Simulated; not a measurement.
# C4Zn2N4, a composed functional: a self-consistent calculation at fixed positions

Program: an electronic-structure code (development build), plane waves with its own PAW datasets. The cell is strained, with displaced atoms. It was generated, and needn't be a real material.

## Input

Lengths are in Å, energies in eV and positions fractional. Keys for the starting density, mixing and convergence are left out.

```yaml
crystal:
  lattice:
    - [6.004776, 0.003449, 0.160401]
    - [0.003449, 5.959004, -0.026151]
    - [0.160401, -0.026151, 5.994274]
  atoms:
    - { symbol: C, position: [0.186229, 0.195546, 0.183758] }
    - { symbol: C, position: [0.178593, 0.815258, 0.810292] }
    - { symbol: C, position: [0.80847, 0.813349, 0.187792] }
    - { symbol: C, position: [0.813473, 0.19231, 0.812361] }
    - { symbol: Zn, position: [0.999438, 0.000934, 0.997646] }
    - { symbol: Zn, position: [0.492982, 0.495725, 0.503825] }
    - { symbol: "N", position: [0.29953, 0.302271, 0.305021] }
    - { symbol: "N", position: [0.296844, 0.698918, 0.693243] }
    - { symbol: "N", position: [0.702161, 0.703038, 0.295575] }
    - { symbol: "N", position: [0.699673, 0.299078, 0.694879] }
kpoints:
  mp_grid: { grid: [3, 3, 3], shift: [0.5, 0.0, 0.5] }
magnetization:
  spin_polarized: false
scf:
  occupations: { method: fermi_dirac }
  lower_state_search: "off"
hamiltonian:
  pseudopotentials: { kind: paw }
  xc:
    exchange: { pbe: { weight: 1.0, kappa: 1.014, mu: 0.2391 } }
    correlation: { pbe: { weight: 1.0, beta: 0.0757 } }
basis:
  ecutwfc: 420
```

## Result

- Free energy: -9205.2069 eV per cell, -920.5207 eV per atom (its zero depends on the PAW datasets)
- Energy extrapolated to zero smearing: -9205.2069 eV per cell
- Valence electrons: 60
- k-points at the start of the run: 14
- Spin: not polarised

Electrons near each atom are the smooth valence density's integral over a sphere (radii in Å: C 1.06, Zn 1.40, N 1.02). The spheres may overlap, only waves up to 11 Å⁻¹ are summed, and the values aren't ionic charges.

| Atom | Electrons |
|---|---|
| C 1 | 4.43 |
| C 2 | 4.54 |
| C 3 | 4.86 |
| C 4 | 4.46 |
| Zn 5 | 12.19 |
| Zn 6 | 11.34 |
| N 7 | 5.24 |
| N 8 | 5.28 |
| N 9 | 5.47 |
| N 10 | 5.24 |

Long-wave Fourier components of the smooth valence density, as the integral over the cell of the density times exp(-iG·r), in electrons:

| h k l | d, Å | Re | Im |
|---|---|---|---|
| 1 0 0 | 5.998 | 0.08 | -0.29 |
| 0 0 1 | 5.988 | -0.54 | 0.33 |
| 0 1 0 | 5.959 | -0.39 | -0.44 |
| 1 0 1 | 4.356 | 23.2 | 0.91 |
| 0 1 -1 | 4.242 | 22.6 | 0.23 |
| 1 1 0 | 4.231 | 22.5 | 1.01 |
| 1 -1 0 | 4.224 | 22.8 | 0.40 |
| 0 1 1 | 4.205 | 22.9 | 0.25 |
| 1 0 -1 | 4.129 | 22.5 | 0.58 |
| 1 -1 1 | 3.525 | 1.14 | -20.8 |
| 1 1 1 | 3.507 | -0.01 | 20.7 |
| 1 1 -1 | 3.405 | -0.06 | -22.0 |
| 1 -1 -1 | 3.382 | 0.14 | 20.1 |
| 2 0 0 | 2.999 | -0.33 | 0.50 |

This state isn't known to be the ground state.
